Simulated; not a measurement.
# Br, r2SCAN: a self-consistent calculation at fixed positions

Program: an electronic-structure code (development build), plane waves with its own PAW datasets. The system is an isolated atom, molecule or cluster in a periodic box.

## Input

Lengths are in Å, energies in eV and positions fractional. Keys for the starting density, mixing and convergence are left out.

```yaml
crystal:
  lattice:
    - [8.897172, 0.0, 0.0]
    - [0.0, 11.18335, 0.0]
    - [0.0, 0.0, 9.599661]
  atoms:
    - { symbol: Br, position: [0.551751, 0.758657, 0.28605] }
kpoints:
  mp_grid: { grid: [1, 1, 1], shift: [0.0, 0.0, 0.0] }
magnetization:
  spin_polarized: false
scf:
  occupations: { method: fermi_dirac }
  lower_state_search: "off"
hamiltonian:
  pseudopotentials: { kind: paw }
  xc: r2scan
basis:
  ecutwfc: 500
```

## Result

- Free energy: -2791.2792 eV per cell, -2791.2792 eV per atom (its zero depends on the PAW datasets)
- Energy extrapolated to zero smearing: -2791.1441 eV per cell
- Valence electrons: 7
- k-points at the start of the run: 1
- Spin: not polarised

Electrons near each atom are the smooth valence density's integral over a sphere (radii in Å: Br 1.40). The spheres may overlap, only waves up to 11 Å⁻¹ are summed, and the values aren't ionic charges.

| Atom | Electrons |
|---|---|
| Br 1 | 5.72 |

Long-wave Fourier components of the smooth valence density, as its integral over the cell times exp(-iG·r), in electrons:

| h k l | d, Å | Re | Im |
|---|---|---|---|
| 0 1 0 | 11.183 | 0.36 | 6.53 |
| 0 0 1 | 9.600 | -1.43 | -6.22 |
| 1 0 0 | 8.897 | -5.96 | 2.01 |
| 0 1 1 | 7.284 | 5.74 | -1.66 |
| 0 1 -1 | 7.284 | -5.88 | -1.02 |
| 1 1 0 | 6.963 | -2.18 | -5.47 |
| 1 -1 0 | 6.963 | 1.57 | 5.67 |
| 1 0 1 | 6.526 | 3.01 | 4.89 |
| 1 0 -1 | 6.526 | -0.57 | -5.72 |
| 1 1 1 | 5.636 | -4.42 | 3.06 |
| 1 1 -1 | 5.636 | 5.31 | -0.82 |
| 1 -1 1 | 5.636 | 4.72 | -2.56 |
| 1 -1 -1 | 5.636 | -5.37 | 0.24 |
| 0 2 0 | 5.592 | -5.32 | 0.58 |

This state isn't known to be the ground state.
